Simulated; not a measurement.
# S2Ge2Cr2, PBE0: a self-consistent calculation at fixed positions

Program: an electronic-structure code (development build), plane waves with its own PAW datasets. The cell is a known structure type with other elements put in, at an estimated volume. It was generated, and needn't be a real material.

## Input

Lengths are in Å, energies in eV and positions fractional. Keys for the starting density, mixing and convergence are left out.

```yaml
crystal:
  lattice:
    - [3.533702, 0.0, 0.0]
    - [0.0, 3.533702, 0.0]
    - [0.0, 0.0, 7.771893]
  atoms:
    - { symbol: S, position: [0.0, 0.0, 0.0] }
    - { symbol: S, position: [0.5, 0.5, 0.0] }
    - { symbol: Ge, position: [0.0, 0.5, 0.635] }
    - { symbol: Ge, position: [0.5, 0.0, 0.365] }
    - { symbol: Cr, position: [0.0, 0.5, 0.284], spin: 2.1 }
    - { symbol: Cr, position: [0.5, 0.0, 0.716], spin: 2.1 }
  symmetry: { detect: false, time_reversal: true }
kpoints:
  mp_grid: { grid: [3, 3, 1], shift: [0, 0, 0] }
magnetization:
  spin_polarized: true
scf:
  occupations: { method: cold, width: 0.0304 }
hamiltonian:
  pseudopotentials: { kind: paw }
  xc: pbe0
basis:
  ecutwfc: 420
```

## Result

The hybrid ran on the mesh above. Its free energy and density were then corrected to a 5×5×3 mesh, by adding the change that a PBE run showed between the two meshes.

- Free energy: -17148.5099 eV per cell, -2858.0850 eV per atom (its zero depends on the PAW datasets)
- Valence electrons: 68
- k-points at the start of the run: 5
- Spin: collinear
- Total spin moment of the cell: about 7.3 μB

Electrons near each atom are the smooth valence density's integral over a sphere (radii in Å: S 1.32, Ge 1.40, Cr 1.40). The spheres may overlap, only waves up to 11 Å⁻¹ are summed, and the values aren't ionic charges. The spin moments are the program's own, from other spheres that don't overlap.

| Atom | Electrons | Spin moment, μB |
|---|---|---|
| S 1 | 5.30 | 0.17 |
| S 2 | 5.30 | 0.17 |
| Ge 3 | 12.94 | 0.04 |
| Ge 4 | 12.94 | 0.04 |
| Cr 5 | 13.25 | 3.61 |
| Cr 6 | 13.25 | 3.61 |

Long-wave Fourier components of the smooth valence density, as its integral over the cell times exp(-iG·r), in electrons:

| h k l | d, Å | Re | Im |
|---|---|---|---|
| 0 0 1 | 7.772 | -12.3 | 0.00 |
| 0 0 2 | 3.886 | -15.2 | 0.00 |
| 0 1 1 | 3.217 | 0.00 | 4.12 |
| 0 1 -1 | 3.217 | 0.00 | -4.12 |
| 1 0 1 | 3.217 | 0.00 | -4.12 |
| 1 0 -1 | 3.217 | 0.00 | 4.12 |
| 0 1 2 | 2.614 | 0.00 | 10.4 |
| 0 1 -2 | 2.614 | 0.00 | -10.4 |
| 1 0 2 | 2.614 | 0.00 | -10.4 |
| 1 0 -2 | 2.614 | 0.00 | 10.4 |
| 0 0 3 | 2.591 | 28.5 | 0.00 |
| 1 1 0 | 2.499 | -30.0 | 0.00 |
| 1 -1 0 | 2.499 | -30.0 | 0.00 |
| 1 1 1 | 2.379 | 17.4 | 0.00 |

This state isn't known to be the ground state. A hybrid can settle in a wrong state on a partly filled d or f shell, so these values are doubtful.
